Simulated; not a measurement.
# B2Br6, revPBE0: a self-consistent calculation at fixed positions

Program: an electronic-structure code (development build), plane waves with its own PAW datasets. The cell matches entry 1511460 of the Crystallography Open Database, at 1.018 times its volume per atom.

## Input

Lengths are in Å, energies in eV and positions fractional. Keys for the starting density, mixing and convergence are left out.

```yaml
crystal:
  lattice:
    - [6.46963, 0.0, 0.0]
    - [-3.234815, 5.602864, 0.0]
    - [0.0, 0.0, 6.888369]
  atoms:
    - { symbol: B, position: [0.3333, 0.6667, 0.25] }
    - { symbol: B, position: [0.6666, 0.3333, 0.75] }
    - { symbol: Br, position: [0.04715, 0.36314, 0.25] }
    - { symbol: Br, position: [0.68401, 0.04715, 0.75] }
    - { symbol: Br, position: [0.63686, 0.68401, 0.25] }
    - { symbol: Br, position: [0.95285, 0.63686, 0.75] }
    - { symbol: Br, position: [0.31599, 0.95285, 0.25] }
    - { symbol: Br, position: [0.36314, 0.31599, 0.75] }
kpoints:
  mp_grid: { grid: [2, 2, 2], shift: [0, 0, 0] }
magnetization:
  spin_polarized: false
scf:
  occupations: { method: gaussian, width: 0.0122 }
hamiltonian:
  pseudopotentials: { kind: paw }
  xc: revpbe0
basis:
  ecutwfc: 420
```

## Result

The hybrid ran on the mesh above. Its free energy and density were then corrected to a 3×3×3 mesh, by adding the change that a revPBE run showed between the two meshes.

- Free energy: -17047.5616 eV per cell, -2130.9452 eV per atom (its zero depends on the PAW datasets)
- Valence electrons: 48
- k-points at the start of the run: 8
- Spin: not polarised

Electrons near each atom are the smooth valence density's integral over a sphere (radii in Å: B 1.15, Br 1.40). The spheres may overlap, only waves up to 11 Å⁻¹ are summed, and the values aren't ionic charges.

| Atom | Electrons |
|---|---|
| B 1 | 3.05 |
| B 2 | 3.05 |
| Br 3 | 6.22 |
| Br 4 | 6.22 |
| Br 5 | 6.22 |
| Br 6 | 6.22 |
| Br 7 | 6.22 |
| Br 8 | 6.22 |

Long-wave Fourier components of the smooth valence density, as its integral over the cell times exp(-iG·r), in electrons:

| h k l | d, Å | Re | Im |
|---|---|---|---|
| 0 1 0 | 5.603 | -3.31 | 0.00 |
| 1 0 0 | 5.603 | -3.31 | 0.00 |
| 1 -1 0 | 5.603 | -3.31 | 0.00 |
| 0 1 1 | 4.347 | 7.37 | 0.00 |
| 0 1 -1 | 4.347 | -7.37 | 0.00 |
| 1 0 1 | 4.347 | -7.36 | 0.00 |
| 1 0 -1 | 4.347 | 7.36 | 0.00 |
| 1 -1 1 | 4.347 | 7.36 | 0.00 |
| 1 -1 -1 | 4.347 | -7.36 | 0.00 |
| 0 0 2 | 3.444 | -24.1 | 0.00 |
| 1 1 0 | 3.235 | -6.39 | 0.00 |
| 1 -2 0 | 3.235 | -6.39 | 0.00 |
| 2 -1 0 | 3.235 | -6.39 | 0.00 |
| 0 1 2 | 2.934 | 1.84 | 0.00 |

This state isn't known to be the ground state.
